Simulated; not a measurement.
# NdBi2Ru2, r2SCANh: a self-consistent calculation at fixed positions

Program: an electronic-structure code (development build), plane waves with its own PAW datasets. The cell is a known structure type with other elements put in, at an estimated volume. It was generated, and needn't be a real material.

## Input

Lengths are in Å, energies in eV and positions fractional. Keys for the starting density, mixing and convergence are left out.

```yaml
crystal:
  lattice:
    - [0.0, 4.662638, 0.0]
    - [4.662638, 0.0, 0.0]
    - [2.331319, 2.331319, -5.424274]
  atoms:
    - { symbol: Nd, position: [0.0, 0.0, 0.0], spin: 3.0 }
    - { symbol: Bi, position: [0.373, 0.373, 0.254] }
    - { symbol: Bi, position: [0.627, 0.627, 0.746] }
    - { symbol: Ru, position: [0.75, 0.25, 0.5], spin: -2.0 }
    - { symbol: Ru, position: [0.25, 0.75, 0.5], spin: 2.0 }
kpoints:
  mp_grid: { grid: [3, 3, 2], shift: [0, 0, 0] }
magnetization:
  spin_polarized: true
scf:
  occupations: { method: gaussian, width: 0.036 }
hamiltonian:
  pseudopotentials: { kind: paw }
  xc: r2scanh
basis:
  ecutwfc: 500
```

## Result

- Free energy: -43945.0942 eV per cell, -8789.0188 eV per atom (its zero depends on the PAW datasets)
- Energy extrapolated to zero smearing: -43945.0942 eV per cell
- Valence electrons: 76
- Spin: collinear
- Total spin moment of the cell: about 3.5 μB

Electrons near each atom are the smooth valence density's integral over a sphere (radii in Å: Nd 1.40, Bi 1.40, Ru 1.40). The spheres may overlap, only waves up to 11 Å⁻¹ are summed, and the values aren't ionic charges. The spin moments are the program's own, from other spheres that don't overlap.

| Atom | Electrons | Spin moment, μB |
|---|---|---|
| Nd 1 | 11.43 | 3.50 |
| Bi 2 | 13.14 | -0.01 |
| Bi 3 | 13.14 | -0.01 |
| Ru 4 | 15.14 | -0.10 |
| Ru 5 | 15.14 | -0.10 |

Long-wave Fourier components of the smooth valence density, as its integral over the cell times exp(-iG·r), in electrons:

| h k l | d, Å | Re | Im |
|---|---|---|---|
| 0 0 1 | 5.424 | -17.3 | 0.00 |
| 0 1 0 | 4.284 | -5.62 | 0.00 |
| 0 1 1 | 4.284 | -5.62 | 0.00 |
| 1 0 0 | 4.284 | -5.62 | 0.00 |
| 1 0 1 | 4.284 | -5.62 | 0.00 |
| 1 1 1 | 3.297 | 3.57 | 0.00 |
| 1 -1 0 | 3.297 | 3.53 | 0.00 |
| 0 1 2 | 2.857 | 17.1 | 0.00 |
| 0 1 -1 | 2.857 | 17.1 | 0.00 |
| 1 0 2 | 2.857 | 17.1 | 0.00 |
| 1 0 -1 | 2.857 | 17.1 | 0.00 |
| 1 1 0 | 2.817 | 23.9 | 0.00 |
| 1 1 2 | 2.817 | 23.9 | 0.00 |
| 1 -1 1 | 2.817 | 23.9 | 0.00 |

This state isn't known to be the ground state. A hybrid can settle in a wrong state on a partly filled d or f shell, so these values are doubtful.
